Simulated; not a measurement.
# Mn2W2F8, PBEsol: a self-consistent calculation at fixed positions

Program: an electronic-structure code (development build), plane waves with its own PAW datasets. The cell is a known structure type with other elements put in, at an estimated volume. It was generated, and needn't be a real material.

## Input

Lengths are in Å, energies in eV and positions fractional. Keys for the starting density, mixing and convergence are left out.

```yaml
crystal:
  lattice:
    - [5.09812398, 0.0, 0.0]
    - [0.0, 5.9437561, 0.0]
    - [-0.13448959, 0.0, 5.13590446]
  atoms:
    - { symbol: Mn, position: [0.5, 0.6977, 0.25] }
    - { symbol: Mn, position: [0.5, 0.3023, 0.75] }
    - { symbol: W, position: [0.0, 0.1785, 0.25] }
    - { symbol: W, position: [0.0, 0.8215, 0.75] }
    - { symbol: F, position: [0.203, 0.098, 0.949] }
    - { symbol: F, position: [0.797, 0.098, 0.551] }
    - { symbol: F, position: [0.797, 0.902, 0.051] }
    - { symbol: F, position: [0.203, 0.902, 0.449] }
    - { symbol: F, position: [0.242, 0.372, 0.383] }
    - { symbol: F, position: [0.758, 0.372, 0.117] }
    - { symbol: F, position: [0.758, 0.628, 0.617] }
    - { symbol: F, position: [0.242, 0.628, 0.883] }
kpoints:
  mp_grid: { grid: [4, 3, 4], shift: [0.5, 0.5, 0.5] }
magnetization:
  spin_polarized: false
scf:
  occupations: { method: fermi_dirac }
  lower_state_search: "off"
hamiltonian:
  pseudopotentials: { kind: paw }
  xc: pbesol
basis:
  ecutwfc: 420
```

## Result

- Free energy: -34638.1335 eV per cell, -2886.5111 eV per atom (its zero depends on the PAW datasets)
- Energy extrapolated to zero smearing: -34637.6922 eV per cell
- Valence electrons: 114
- k-points at the start of the run: 16
- Spin: not polarised

Electrons near each atom are the smooth valence density's integral over a sphere (radii in Å: Mn 1.40, W 1.40, F 0.96). The spheres may overlap, only waves up to 11 Å⁻¹ are summed, and the values aren't ionic charges.

| Atom | Electrons |
|---|---|
| Mn 1 | 14.03 |
| Mn 2 | 14.03 |
| W 3 | 13.56 |
| W 4 | 13.56 |
| F 5 | 6.77 |
| F 6 | 6.77 |
| F 7 | 6.77 |
| F 8 | 6.77 |
| F 9 | 6.79 |
| F 10 | 6.79 |
| F 11 | 6.79 |
| F 12 | 6.79 |

Long-wave Fourier components of the smooth valence density, as its integral over the cell times exp(-iG·r), in electrons:

| h k l | d, Å | Re | Im |
|---|---|---|---|
| 0 1 0 | 5.944 | 4.50 | 0.00 |
| 1 0 0 | 5.096 | 4.35 | 0.00 |
| 0 1 1 | 3.886 | -1.35 | 0.00 |
| 0 1 -1 | 3.886 | 1.35 | 0.00 |
| 1 1 0 | 3.869 | 20.5 | 0.00 |
| 1 -1 0 | 3.869 | 20.5 | 0.00 |
| 1 1 -1 | 3.120 | 33.7 | 0.00 |
| 1 -1 -1 | 3.120 | -33.7 | 0.00 |
| 1 1 1 | 3.061 | -32.6 | 0.00 |
| 1 -1 1 | 3.061 | 32.6 | 0.00 |
| 0 2 0 | 2.972 | -19.1 | 0.00 |
| 0 2 1 | 2.572 | -1.93 | 0.00 |
| 0 2 -1 | 2.572 | 1.93 | 0.00 |
| 0 0 2 | 2.568 | -13.4 | 0.00 |

This state isn't known to be the ground state.
